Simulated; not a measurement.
# CoO3Bi, PBEsol +U: a self-consistent calculation at fixed positions

Program: an electronic-structure code (development build), plane waves with its own PAW datasets. The cell is a known structure type with other elements put in, at an estimated volume. It was generated, and needn't be a real material.

## Input

Lengths are in Å, energies in eV and positions fractional. Keys for the starting density, mixing and convergence are left out.

```yaml
crystal:
  lattice:
    - [3.89074061, 0.0, 0.0]
    - [0.0, 3.89074061, 0.0]
    - [0.0, 0.0, 3.89074061]
  atoms:
    - { symbol: Co, position: [0.0, 0.0, 0.0], spin: 4.0 }
    - { symbol: O, position: [0.5, 0.0, 0.0] }
    - { symbol: O, position: [0.0, 0.5, 0.0] }
    - { symbol: O, position: [0.0, 0.0, 0.5] }
    - { symbol: Bi, position: [0.5, 0.5, 0.5] }
kpoints:
  mp_grid: { grid: [5, 5, 5], shift: [0.5, 0.5, 0.5] }
magnetization:
  spin_polarized: true
scf:
  occupations: { method: fermi_dirac, width: 0.0329 }
hamiltonian:
  pseudopotentials: { kind: paw }
  xc: pbesol
  hubbard:
    projectors: all-electron-ortho-atomic
    sites: [{ species: Co, l: d, u_eff: 6.92 }]
basis:
  ecutwfc: 420
```

## Result

- Free energy: -19011.5280 eV per cell, -3802.3056 eV per atom (its zero depends on the PAW datasets)
- Energy extrapolated to zero smearing: -19011.5264 eV per cell
- Valence electrons: 50
- k-points at the start of the run: 63 (the crystal's symmetry wasn't imposed)
- Spin: collinear
- Total spin moment of the cell: about 2.0 μB

Electrons near each atom are the smooth valence density's integral over a sphere (radii in Å: Co 1.39, O 0.95, Bi 1.40). The spheres may overlap, only waves up to 11 Å⁻¹ are summed, and the values aren't ionic charges. The spin moments are the program's own, from other spheres that don't overlap.

| Atom | Electrons | Spin moment, μB |
|---|---|---|
| Co 1 | 17.47 | 2.16 |
| O 2 | 5.60 | -0.12 |
| O 3 | 5.60 | -0.12 |
| O 4 | 5.60 | -0.12 |
| Bi 5 | 12.36 | 0.01 |

Eigenvalues of the Hubbard occupation matrices (spin up; spin down):

- Co 1 3d: 0.87 0.87 1.00 1.00 1.00; 0.07 0.18 0.18 0.99 0.99

Long-wave Fourier components of the smooth valence density, as the integral over the cell of the density times exp(-iG·r), in electrons:

| h k l | d, Å | Re | Im |
|---|---|---|---|
| 0 0 1 | 3.891 | 9.14 | 0.00 |
| 0 1 0 | 3.891 | 9.14 | 0.00 |
| 1 0 0 | 3.891 | 9.14 | 0.00 |
| 0 1 1 | 2.751 | 14.7 | 0.00 |
| 0 1 -1 | 2.751 | 14.7 | 0.00 |
| 1 0 1 | 2.751 | 14.7 | 0.00 |
| 1 0 -1 | 2.751 | 14.7 | 0.00 |
| 1 1 0 | 2.751 | 14.7 | 0.00 |
| 1 -1 0 | 2.751 | 14.7 | 0.00 |
| 1 1 1 | 2.246 | -5.31 | 0.00 |
| 1 1 -1 | 2.246 | -5.37 | 0.00 |
| 1 -1 1 | 2.246 | -5.37 | 0.00 |
| 1 -1 -1 | 2.246 | -5.37 | 0.00 |
| 0 0 2 | 1.945 | 22.1 | 0.00 |

This state isn't known to be the ground state.
